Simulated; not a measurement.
# HfF, PBE: a self-consistent calculation at fixed positions

Program: an electronic-structure code (development build), plane waves with its own PAW datasets. The cell is a crystal's, with a point defect. It was generated, and needn't be a real material.

## Input

Lengths are in Å, energies in eV and positions fractional. Keys for the starting density, mixing and convergence are left out.

```yaml
crystal:
  lattice:
    - [-0.052742, 2.78729, 2.779208]
    - [2.672689, 0.04049, 2.685976]
    - [2.712351, 2.733721, 0.000828]
  atoms:
    - { symbol: Hf, position: [0.02595, 0.00995, 0.968216] }
    - { symbol: F, position: [0.221274, 0.258061, 0.259775] }
kpoints:
  mp_grid: { grid: [6, 6, 6], shift: [0.5, 0.5, 0.5] }
magnetization:
  spin_polarized: false
scf:
  occupations: { method: fermi_dirac }
  lower_state_search: "off"
hamiltonian:
  pseudopotentials: { kind: paw }
  xc: pbe
basis:
  ecutwfc: 420
```

## Result

- Free energy: -16529.2050 eV per cell, -8264.6025 eV per atom (its zero depends on the PAW datasets)
- Energy extrapolated to zero smearing: -16529.1791 eV per cell
- Valence electrons: 33
- k-points at the start of the run: 108
- Spin: not polarised

Electrons near each atom are the smooth valence density's integral over a sphere (radii in Å: Hf 1.40, F 0.96). The spheres may overlap, only waves up to 11 Å⁻¹ are summed, and the values aren't ionic charges.

| Atom | Electrons |
|---|---|
| Hf 1 | 23.59 |
| F 2 | 6.72 |

Long-wave Fourier components of the smooth valence density, as its integral over the cell times exp(-iG·r), in electrons:

| h k l | d, Å | Re | Im |
|---|---|---|---|
| 1 0 0 | 3.229 | 18.8 | -8.31 |
| 1 1 1 | 3.147 | 17.4 | 4.91 |
| 0 0 1 | 3.147 | 17.1 | -1.83 |
| 0 1 0 | 3.086 | 17.2 | -6.42 |
| 1 0 1 | 2.739 | 11.1 | -0.02 |
| 1 1 0 | 2.730 | 10.6 | -4.31 |
| 0 1 1 | 2.718 | 10.9 | 2.80 |
| 2 1 1 | 1.968 | 15.6 | -1.28 |
| 1 0 -1 | 1.959 | 15.0 | -3.28 |
| 1 -1 0 | 1.933 | 15.4 | -0.29 |
| 1 1 2 | 1.925 | 15.3 | 2.04 |
| 0 1 -1 | 1.901 | 14.9 | -2.93 |
| 1 2 1 | 1.894 | 15.2 | -0.94 |
| 2 1 0 | 1.678 | 7.90 | -0.61 |

This state isn't known to be the ground state.
